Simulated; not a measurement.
# ScS, r2SCAN: a self-consistent calculation at fixed positions

Program: an electronic-structure code (development build), plane waves with its own PAW datasets. The cell is disordered. It was generated, and needn't be a real material.

## Input

Lengths are in Å, energies in eV and positions fractional. Keys for the starting density, mixing and convergence are left out.

```yaml
crystal:
  lattice:
    - [3.150248, 0.636428, -0.042487]
    - [-0.17626, 3.209407, -0.047559]
    - [-0.356356, -0.493395, 3.539872]
  atoms:
    - { symbol: Sc, position: [0.835776, 0.734901, 0.81949] }
    - { symbol: S, position: [0.413562, 0.235687, 0.315204] }
kpoints:
  mp_grid: { grid: [6, 6, 5], shift: [0.0, 0.5, 0.5] }
magnetization:
  spin_polarized: false
scf:
  occupations: { method: gaussian, width: 0.0873 }
  lower_state_search: "off"
hamiltonian:
  pseudopotentials: { kind: paw }
  xc: r2scan
basis:
  ecutwfc: 500
```

## Result

- Free energy: -3049.5236 eV per cell, -1524.7618 eV per atom (its zero depends on the PAW datasets)
- Energy extrapolated to zero smearing: -3049.5188 eV per cell
- Valence electrons: 17
- k-points at the start of the run: 90
- Spin: not polarised

Electrons near each atom are the smooth valence density's integral over a sphere (radii in Å: Sc 1.40, S 1.32). The spheres may overlap, only waves up to 11 Å⁻¹ are summed, and the values aren't ionic charges.

| Atom | Electrons |
|---|---|
| Sc 1 | 9.54 |
| S 2 | 5.48 |

Long-wave Fourier components of the smooth valence density, as the integral over the cell of the density times exp(-iG·r), in electrons:

| h k l | d, Å | Re | Im |
|---|---|---|---|
| 0 0 1 | 3.528 | 1.67 | 3.37 |
| 1 0 0 | 3.158 | 0.83 | 4.16 |
| 0 1 0 | 3.154 | -0.35 | 3.63 |
| 0 1 -1 | 2.518 | 6.29 | 3.62 |
| 1 0 -1 | 2.506 | 6.82 | -1.59 |
| 1 1 0 | 2.388 | -5.50 | 3.43 |
| 1 0 1 | 2.225 | -2.78 | 5.11 |
| 0 1 1 | 2.214 | -5.53 | 1.94 |
| 1 1 -1 | 2.176 | -0.55 | 3.59 |
| 1 -1 0 | 2.103 | 3.91 | -3.45 |
| 1 1 1 | 1.825 | -2.36 | -2.14 |
| 1 -1 1 | 1.812 | 2.70 | 1.68 |
| 1 -1 -1 | 1.801 | -0.47 | -3.12 |
| 0 0 2 | 1.764 | -2.41 | 2.86 |

This state isn't known to be the ground state.
